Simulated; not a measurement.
# SmCl2, PBE +U: a self-consistent calculation at fixed positions

Program: an electronic-structure code (development build), plane waves with its own PAW datasets. The cell is a known structure type with other elements put in, at an estimated volume. It was generated, and needn't be a real material.

## Input

Lengths are in Å, energies in eV and positions fractional. Keys for the starting density, mixing and convergence are left out.

```yaml
crystal:
  lattice:
    - [0.0, 3.53032485, 3.53032485]
    - [3.53032485, 0.0, 3.53032485]
    - [3.53032485, 3.53032485, 0.0]
  atoms:
    - { symbol: Sm, position: [0.0, 0.0, 0.0], spin: 6.0 }
    - { symbol: Cl, position: [0.25, 0.25, 0.25] }
    - { symbol: Cl, position: [0.75, 0.75, 0.75] }
kpoints:
  mp_grid: { grid: [5, 5, 5], shift: [0.0, 0.0, 0.0] }
magnetization:
  spin_polarized: true
scf:
  occupations: { method: fermi_dirac, width: 0.0676 }
hamiltonian:
  pseudopotentials: { kind: paw }
  xc: pbe
  hubbard:
    projectors: all-electron-ortho-atomic
    sites: [{ species: Sm, l: f, u_eff: 5.44 }]
basis:
  ecutwfc: 420
```

## Result

- Free energy: -10410.3885 eV per cell, -3470.1295 eV per atom (its zero depends on the PAW datasets)
- Energy extrapolated to zero smearing: -10410.3885 eV per cell
- Valence electrons: 30
- k-points at the start of the run: 10
- Spin: collinear
- Total spin moment of the cell: about 6.0 μB

Electrons near each atom are the smooth valence density's integral over a sphere (radii in Å: Sm 1.40, Cl 1.28). The spheres may overlap, only waves up to 11 Å⁻¹ are summed, and the values aren't ionic charges. The spin moments are the program's own, from other spheres that don't overlap.

| Atom | Electrons | Spin moment, μB |
|---|---|---|
| Sm 1 | 13.72 | 5.90 |
| Cl 2 | 6.25 | -0.01 |
| Cl 3 | 6.25 | -0.01 |

Eigenvalues of the Hubbard occupation matrices (spin up; spin down):

- Sm 1 4f: 0.01 1.00 1.00 1.00 1.00 1.00 1.00; 0.00 0.00 0.00 0.00 0.00 0.00 0.00

Long-wave Fourier components of the smooth valence density, as the integral over the cell of the density times exp(-iG·r), in electrons:

| h k l | d, Å | Re | Im |
|---|---|---|---|
| 0 0 1 | 4.077 | 11.1 | 0.00 |
| 0 1 0 | 4.077 | 11.1 | 0.00 |
| 1 0 0 | 4.077 | 11.1 | 0.00 |
| 1 1 1 | 4.077 | 11.1 | 0.00 |
| 0 1 1 | 3.530 | 1.45 | 0.00 |
| 1 0 1 | 3.530 | 1.45 | 0.00 |
| 1 1 0 | 3.530 | 1.45 | 0.00 |
| 0 1 -1 | 2.496 | 12.5 | 0.00 |
| 1 0 -1 | 2.496 | 12.5 | 0.00 |
| 1 1 2 | 2.496 | 12.5 | 0.00 |
| 1 2 1 | 2.496 | 12.5 | 0.00 |
| 1 -1 0 | 2.496 | 12.5 | 0.00 |
| 2 1 1 | 2.496 | 12.5 | 0.00 |
| 0 1 2 | 2.129 | 5.90 | 0.00 |

This state isn't known to be the ground state. An open f shell has many self-consistent states, and a run often ends in a higher one.
